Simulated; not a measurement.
# Pb3Tb, PBE: a self-consistent calculation at fixed positions

Program: an electronic-structure code (development build), plane waves with its own PAW datasets. The cell matches entry 1538899 of the Crystallography Open Database, at 1.046 times its volume per atom.

## Input

Lengths are in Å, energies in eV and positions fractional. Keys for the starting density, mixing and convergence are left out.

```yaml
crystal:
  lattice:
    - [4.883248, 0.0, 0.0]
    - [0.0, 4.883248, 0.0]
    - [0.0, 0.0, 4.883248]
  atoms:
    - { symbol: Pb, position: [0.0, 0.5, 0.5] }
    - { symbol: Pb, position: [0.5, 0.0, 0.5] }
    - { symbol: Pb, position: [0.5, 0.5, 0.0] }
    - { symbol: Tb, position: [0.0, 0.0, 0.0] }
kpoints:
  mp_grid: { grid: [4, 4, 4], shift: [0.0, 0.0, 0.0] }
magnetization:
  spin_polarized: false
scf:
  occupations: { method: fermi_dirac }
  lower_state_search: "off"
hamiltonian:
  pseudopotentials: { kind: paw }
  xc: pbe
basis:
  ecutwfc: 420
```

## Result

- Free energy: -45659.5120 eV per cell, -11414.8780 eV per atom (its zero depends on the PAW datasets)
- Energy extrapolated to zero smearing: -45659.0933 eV per cell
- Valence electrons: 61
- k-points at the start of the run: 10
- Spin: not polarised

Electrons near each atom are the smooth valence density's integral over a sphere (radii in Å: Pb 1.40, Tb 1.40). The spheres may overlap, only waves up to 11 Å⁻¹ are summed, and the values aren't ionic charges.

| Atom | Electrons |
|---|---|
| Pb 1 | 12.04 |
| Pb 2 | 12.04 |
| Pb 3 | 12.04 |
| Tb 4 | 16.84 |

Long-wave Fourier components of the smooth valence density, as its integral over the cell times exp(-iG·r), in electrons:

| h k l | d, Å | Re | Im |
|---|---|---|---|
| 0 0 1 | 4.883 | 4.53 | 0.00 |
| 0 1 0 | 4.883 | 4.53 | 0.00 |
| 1 0 0 | 4.883 | 4.53 | 0.00 |
| 0 1 1 | 3.453 | 4.23 | 0.00 |
| 0 1 -1 | 3.453 | 4.23 | 0.00 |
| 1 0 1 | 3.453 | 4.23 | 0.00 |
| 1 0 -1 | 3.453 | 4.23 | 0.00 |
| 1 1 0 | 3.453 | 4.23 | 0.00 |
| 1 -1 0 | 3.453 | 4.23 | 0.00 |
| 1 1 1 | 2.819 | 32.0 | 0.00 |
| 1 1 -1 | 2.819 | 32.0 | 0.00 |
| 1 -1 1 | 2.819 | 32.0 | 0.00 |
| 1 -1 -1 | 2.819 | 32.0 | 0.00 |
| 0 0 2 | 2.442 | 27.2 | 0.00 |

This state isn't known to be the ground state.
